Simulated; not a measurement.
# SBi2Te2, a composed functional with spin-orbit coupling: a self-consistent calculation at fixed positions

Program: an electronic-structure code (development build), plane waves with its own PAW datasets. The cell is strained, with displaced atoms. It was generated, and needn't be a real material.

## Input

Lengths are in Å, energies in eV and positions fractional. Keys for the starting density, mixing and convergence are left out.

```yaml
crystal:
  lattice:
    - [0.891787, -4.214771, 0.003035]
    - [0.90177, -2.005972, -3.668012]
    - [9.39984, 4.24025, -0.015619]
  atoms:
    - { symbol: S, position: [0.026294, 0.017752, 0.031428] }
    - { symbol: Bi, position: [0.7027, 0.57174, 0.17798] }
    - { symbol: Bi, position: [0.198016, 0.418402, 0.777598] }
    - { symbol: Te, position: [0.617821, 0.153418, 0.363491] }
    - { symbol: Te, position: [0.376216, 0.848845, 0.624162] }
kpoints:
  mp_grid: { grid: [3, 3, 1], shift: [0, 0, 0] }
magnetization:
  noncollinear: true
  spin_orbit: true
scf:
  occupations: { method: fermi_dirac }
hamiltonian:
  pseudopotentials: { kind: paw_fr }
  xc:
    exchange: hjs_pbesol
    correlation: pbesol
    exx: { coeff: 0.212, omega: 0.23 }
basis:
  ecutwfc: 420
```

## Result

The hybrid ran on the mesh above. Its free energy and density were then corrected to a 5×5×2 mesh, by adding the change that a PBEsol run showed between the two meshes.

- Free energy: -39322.8094 eV per cell, -7864.5619 eV per atom (its zero depends on the PAW datasets)
- Valence electrons: 68
- k-points at the start of the run: 5
- Spin: spinor wavefunctions, with every site's spin moment under 0.01 μB

Electrons near each atom are the smooth valence density's integral over a sphere (radii in Å: S 1.32, Bi 1.40, Te 1.40). The spheres may overlap, only waves up to 11 Å⁻¹ are summed, and the values aren't ionic charges.

| Atom | Electrons |
|---|---|
| S 1 | 5.20 |
| Bi 2 | 12.76 |
| Bi 3 | 12.80 |
| Te 4 | 14.10 |
| Te 5 | 14.08 |

Long-wave Fourier components of the smooth valence density, as its integral over the cell times exp(-iG·r), in electrons:

| h k l | d, Å | Re | Im |
|---|---|---|---|
| 0 0 1 | 9.992 | -6.59 | -0.79 |
| 0 0 2 | 4.996 | -15.4 | -6.84 |
| 1 0 -1 | 3.701 | -14.3 | -2.99 |
| 1 1 0 | 3.691 | -2.06 | -3.86 |
| 0 1 0 | 3.669 | -0.69 | -1.02 |
| 1 1 -1 | 3.611 | -1.84 | 2.80 |
| 1 0 0 | 3.610 | -11.9 | -0.80 |
| 0 1 1 | 3.596 | -15.0 | -1.22 |
| 1 0 -2 | 3.345 | 7.59 | -0.49 |
| 0 0 3 | 3.330 | 5.51 | -5.66 |
| 1 1 1 | 3.330 | 0.26 | -8.73 |
| 0 1 -1 | 3.310 | -5.04 | 1.48 |
| 1 1 -2 | 3.163 | 36.9 | -0.01 |
| 0 1 2 | 3.155 | 33.3 | 4.62 |

This state isn't known to be the ground state.
